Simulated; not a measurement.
# Y2F7Si2, a composed functional: a self-consistent calculation at fixed positions

Program: an electronic-structure code (development build), plane waves with its own PAW datasets. The cell is a crystal's, with a point defect. It was generated, and needn't be a real material.

## Input

Lengths are in Å, energies in eV and positions fractional. Keys for the starting density, mixing and convergence are left out.

```yaml
crystal:
  lattice:
    - [3.583887, 4.686886, -0.00394]
    - [3.60427, -4.702508, -0.004369]
    - [1.008876, -0.002402, -4.829239]
  atoms:
    - { symbol: "Y", position: [0.300376, 0.6927, 0.997917] }
    - { symbol: "Y", position: [0.687259, 0.31191, 0.001856] }
    - { symbol: F, position: [0.22042, 0.210819, 0.591434] }
    - { symbol: Si, position: [0.788096, 0.779892, 0.417759] }
    - { symbol: F, position: [0.991306, 0.002916, 0.494913] }
    - { symbol: F, position: [0.370734, 0.380888, 0.286098] }
    - { symbol: F, position: [0.616893, 0.608555, 0.73117] }
    - { symbol: F, position: [0.387001, 0.093577, 0.780622] }
    - { symbol: F, position: [0.930014, 0.619307, 0.21293] }
    - { symbol: Si, position: [0.620867, 0.915767, 0.229089] }
    - { symbol: F, position: [0.084427, 0.386244, 0.778229] }
kpoints:
  mp_grid: { grid: [3, 3, 4], shift: [0.0, 0.5, 0.5] }
magnetization:
  spin_polarized: false
scf:
  occupations: { method: gaussian, width: 0.0181 }
  lower_state_search: "off"
hamiltonian:
  pseudopotentials: { kind: paw }
  xc: { exchange: slater, correlation: pbe }
basis:
  ecutwfc: 420
```

## Result

- Free energy: -14076.8799 eV per cell, -1279.7164 eV per atom (its zero depends on the PAW datasets)
- Energy extrapolated to zero smearing: -14076.8790 eV per cell
- Valence electrons: 79
- k-points at the start of the run: 18
- Spin: not polarised

Electrons near each atom are the smooth valence density's integral over a sphere (radii in Å: Y 1.40, F 0.96, Si 1.40). The spheres may overlap, only waves up to 11 Å⁻¹ are summed, and the values aren't ionic charges.

| Atom | Electrons |
|---|---|
| Y 1 | 8.95 |
| Y 2 | 9.01 |
| F 3 | 6.70 |
| Si 4 | 5.85 |
| F 5 | 6.75 |
| F 6 | 6.65 |
| F 7 | 6.75 |
| F 8 | 6.64 |
| F 9 | 6.75 |
| Si 10 | 4.36 |
| F 11 | 6.64 |

Long-wave Fourier components of the smooth valence density, as its integral over the cell times exp(-iG·r), in electrons:

| h k l | d, Å | Re | Im |
|---|---|---|---|
| 0 1 0 | 5.641 | -8.83 | -6.23 |
| 1 0 0 | 5.618 | -2.60 | -6.95 |
| 0 0 1 | 4.828 | 3.94 | 5.82 |
| 1 -1 0 | 4.695 | 9.36 | -3.63 |
| 0 1 1 | 4.009 | -3.21 | 6.71 |
| 1 0 1 | 4.001 | -2.55 | 0.07 |
| 1 1 0 | 3.517 | -6.36 | -0.77 |
| 0 1 -1 | 3.401 | -18.4 | 0.73 |
| 1 0 -1 | 3.397 | -14.6 | 6.34 |
| 1 -1 -1 | 3.366 | -20.7 | -3.08 |
| 1 -1 1 | 3.366 | -26.1 | -0.47 |
| 1 1 1 | 3.170 | 22.9 | -4.88 |
| 1 -2 0 | 2.864 | 5.67 | 1.47 |
| 2 -1 0 | 2.855 | 6.14 | 0.74 |

This state isn't known to be the ground state.
